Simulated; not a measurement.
# O6Pb2TeMg, PBE: a self-consistent calculation at fixed positions

Program: an electronic-structure code (development build), plane waves with its own PAW datasets. The cell is strained, with displaced atoms. It was generated, and needn't be a real material.

## Input

Lengths are in Å, energies in eV and positions fractional. Keys for the starting density, mixing and convergence are left out.

```yaml
crystal:
  lattice:
    - [-0.017793, 4.009714, 3.916096]
    - [3.974188, 0.086367, 3.811937]
    - [3.997532, 3.928898, 0.063023]
  atoms:
    - { symbol: O, position: [0.732617, 0.275216, 0.262253] }
    - { symbol: O, position: [0.273409, 0.72758, 0.250148] }
    - { symbol: O, position: [0.263783, 0.7383, 0.743631] }
    - { symbol: O, position: [0.753615, 0.253214, 0.727303] }
    - { symbol: O, position: [0.266616, 0.244708, 0.74958] }
    - { symbol: O, position: [0.730724, 0.749498, 0.260993] }
    - { symbol: Pb, position: [0.24289, 0.263318, 0.23566] }
    - { symbol: Pb, position: [0.767065, 0.75301, 0.737093] }
    - { symbol: Te, position: [0.52316, 0.496193, 0.488142] }
    - { symbol: Mg, position: [0.991001, 0.008805, 0.000777] }
kpoints:
  mp_grid: { grid: [4, 4, 4], shift: [0.0, 0.5, 0.0] }
magnetization:
  spin_polarized: false
scf:
  occupations: { method: fermi_dirac }
  lower_state_search: "off"
hamiltonian:
  pseudopotentials: { kind: paw }
  xc: pbe
basis:
  ecutwfc: 420
```

## Result

- Free energy: -36119.1358 eV per cell, -3611.9136 eV per atom (its zero depends on the PAW datasets)
- Energy extrapolated to zero smearing: -36119.1358 eV per cell
- Valence electrons: 90
- k-points at the start of the run: 32
- Spin: not polarised

Electrons near each atom are the smooth valence density's integral over a sphere (radii in Å: O 0.95, Pb 1.40, Te 1.40, Mg 1.40). The spheres may overlap, only waves up to 11 Å⁻¹ are summed, and the values aren't ionic charges.

| Atom | Electrons |
|---|---|
| O 1 | 5.87 |
| O 2 | 5.76 |
| O 3 | 5.71 |
| O 4 | 5.83 |
| O 5 | 5.76 |
| O 6 | 5.90 |
| Pb 7 | 11.82 |
| Pb 8 | 11.81 |
| Te 9 | 16.10 |
| Mg 10 | 9.82 |

Long-wave Fourier components of the smooth valence density, as its integral over the cell times exp(-iG·r), in electrons:

| h k l | d, Å | Re | Im |
|---|---|---|---|
| 1 0 0 | 4.601 | -5.03 | 2.09 |
| 1 1 1 | 4.573 | -6.76 | 0.52 |
| 0 0 1 | 4.473 | -5.31 | -0.90 |
| 0 1 0 | 4.437 | -6.21 | -0.69 |
| 0 1 1 | 3.995 | 10.6 | 1.80 |
| 1 0 1 | 3.923 | 10.7 | -1.56 |
| 1 1 0 | 3.830 | 10.6 | -0.66 |
| 2 1 1 | 2.801 | 20.5 | -1.69 |
| 1 1 2 | 2.801 | 20.8 | 0.64 |
| 1 -1 0 | 2.797 | 20.7 | 0.28 |
| 1 0 -1 | 2.779 | 20.3 | -5.00 |
| 1 2 1 | 2.750 | 20.4 | 0.34 |
| 0 1 -1 | 2.683 | 19.8 | -3.10 |
| 1 -1 -1 | 2.411 | -1.81 | 2.91 |

This state isn't known to be the ground state.
